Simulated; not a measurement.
# Pd3Sc2Ga2, BLYP with spin-orbit coupling: a self-consistent calculation at fixed positions

Program: an electronic-structure code (development build), plane waves with its own PAW datasets. The cell is a crystal's, with a point defect. It was generated, and needn't be a real material.

## Input

Lengths are in Å, energies in eV and positions fractional. Keys for the starting density, mixing and convergence are left out.

```yaml
crystal:
  lattice:
    - [-3.235364, -0.003927, 3.275306]
    - [3.208031, 0.009819, 3.247973]
    - [0.013746, 6.516702, 0.005892]
  atoms:
    - { symbol: Pd, position: [0.489139, 0.019212, 0.733147] }
    - { symbol: Pd, position: [0.005069, 0.463664, 0.725308] }
    - { symbol: Pd, position: [0.516438, 0.013106, 0.248278] }
    - { symbol: Sc, position: [0.996294, 0.030745, 0.483999] }
    - { symbol: Sc, position: [0.475324, 0.509319, 0.995747] }
    - { symbol: Ga, position: [0.01635, 0.018604, 0.989375] }
    - { symbol: Ga, position: [0.510549, 0.492239, 0.511714] }
kpoints:
  mp_grid: { grid: [4, 4, 3], shift: [0.5, 0.5, 0.5] }
magnetization:
  noncollinear: true
  spin_orbit: true
scf:
  occupations: { method: fermi_dirac }
hamiltonian:
  pseudopotentials: { kind: paw_fr }
  xc: blyp
basis:
  ecutwfc: 420
```

## Result

- Free energy: -32843.6779 eV per cell, -4691.9540 eV per atom (its zero depends on the PAW datasets)
- Energy extrapolated to zero smearing: -32843.5820 eV per cell
- Valence electrons: 102
- k-points at the start of the run: 24
- Spin: spinor wavefunctions, with every site's spin moment under 0.01 μB

Electrons near each atom are the smooth valence density's integral over a sphere (radii in Å: Pd 1.40, Sc 1.40, Ga 1.40). The spheres may overlap, only waves up to 11 Å⁻¹ are summed, and the values aren't ionic charges.

| Atom | Electrons |
|---|---|
| Pd 1 | 17.37 |
| Pd 2 | 17.42 |
| Pd 3 | 17.33 |
| Sc 4 | 9.61 |
| Sc 5 | 9.49 |
| Ga 6 | 11.89 |
| Ga 7 | 11.98 |

Long-wave Fourier components of the smooth valence density, as its integral over the cell times exp(-iG·r), in electrons:

| h k l | d, Å | Re | Im |
|---|---|---|---|
| 0 0 1 | 6.517 | -4.03 | 17.0 |
| 1 0 0 | 4.604 | -14.7 | -1.44 |
| 0 1 0 | 4.565 | 14.9 | -9.28 |
| 1 0 -1 | 3.763 | 1.75 | -15.3 |
| 1 0 1 | 3.757 | 7.44 | 9.56 |
| 0 1 1 | 3.746 | 9.77 | -12.3 |
| 0 1 -1 | 3.731 | 2.74 | 15.9 |
| 1 1 0 | 3.261 | -4.71 | -2.22 |
| 0 0 2 | 3.258 | -4.27 | -5.10 |
| 1 -1 0 | 3.222 | -4.49 | 3.00 |
| 1 1 1 | 2.919 | 6.45 | -10.2 |
| 1 1 -1 | 2.914 | -1.08 | 10.5 |
| 1 -1 -1 | 2.893 | 3.23 | 10.6 |
| 1 -1 1 | 2.883 | 2.42 | -8.82 |

This state isn't known to be the ground state.
